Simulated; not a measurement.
# Br4Ag2I2Pd, a composed functional: a self-consistent calculation at fixed positions

Program: an electronic-structure code (development build), plane waves with its own PAW datasets. The cell is a known structure type with other elements put in, at an estimated volume. It was generated, and needn't be a real material.

## Input

Lengths are in Å, energies in eV and positions fractional. Keys for the starting density, mixing and convergence are left out.

```yaml
crystal:
  lattice:
    - [-3.94385644, 3.94385644, 4.23132552]
    - [3.94385644, -3.94385644, 4.23132552]
    - [3.94385644, 3.94385644, -4.23132552]
  atoms:
    - { symbol: Br, position: [0.2043, 0.2043, 0.4086] }
    - { symbol: Br, position: [0.2043, 0.7957, 0.0] }
    - { symbol: Br, position: [0.7957, 0.7957, 0.5914] }
    - { symbol: Br, position: [0.7957, 0.2043, 0.0] }
    - { symbol: Ag, position: [0.25, 0.75, 0.5] }
    - { symbol: Ag, position: [0.75, 0.25, 0.5] }
    - { symbol: I, position: [0.3473, 0.3473, 0.0] }
    - { symbol: I, position: [0.6527, 0.6527, 0.0] }
    - { symbol: Pd, position: [0.0, 0.0, 0.0] }
kpoints:
  mp_grid: { grid: [3, 3, 3], shift: [0.5, 0.5, 0.5] }
magnetization:
  spin_polarized: false
scf:
  occupations: { method: gaussian, width: 0.0245 }
  lower_state_search: "off"
hamiltonian:
  pseudopotentials: { kind: paw }
  xc: { exchange: { slater: 0.53, rpbe: 0.47 }, correlation: pbe }
basis:
  ecutwfc: 420
```

## Result

- Free energy: -47545.5497 eV per cell, -5282.8389 eV per atom (its zero depends on the PAW datasets)
- Energy extrapolated to zero smearing: -47545.5497 eV per cell
- Valence electrons: 118
- k-points at the start of the run: 6
- Spin: not polarised

Electrons near each atom are the smooth valence density's integral over a sphere (radii in Å: Br 1.40, Ag 1.40, I 1.40, Pd 1.40). The spheres may overlap, only waves up to 11 Å⁻¹ are summed, and the values aren't ionic charges.

| Atom | Electrons |
|---|---|
| Br 1 | 6.15 |
| Br 2 | 6.15 |
| Br 3 | 6.15 |
| Br 4 | 6.15 |
| Ag 5 | 17.62 |
| Ag 6 | 17.62 |
| I 7 | 15.10 |
| I 8 | 15.10 |
| Pd 9 | 17.90 |

Long-wave Fourier components of the smooth valence density, as its integral over the cell times exp(-iG·r), in electrons:

| h k l | d, Å | Re | Im |
|---|---|---|---|
| 0 1 0 | 5.770 | 5.40 | 0.00 |
| 0 1 -1 | 5.770 | 5.40 | 0.00 |
| 1 0 0 | 5.770 | 5.40 | 0.00 |
| 1 0 -1 | 5.770 | 5.40 | 0.00 |
| 0 0 1 | 5.577 | 12.8 | 0.00 |
| 1 -1 0 | 5.577 | 12.8 | 0.00 |
| 1 1 -1 | 4.231 | -7.18 | 0.00 |
| 1 -1 1 | 3.944 | 53.5 | 0.00 |
| 1 -1 -1 | 3.944 | 53.5 | 0.00 |
| 0 2 -1 | 3.371 | 33.2 | 0.00 |
| 1 1 0 | 3.371 | 33.2 | 0.00 |
| 1 1 -2 | 3.371 | 33.2 | 0.00 |
| 2 0 -1 | 3.371 | 33.2 | 0.00 |
| 0 1 1 | 3.256 | -3.18 | 0.00 |

This state isn't known to be the ground state.
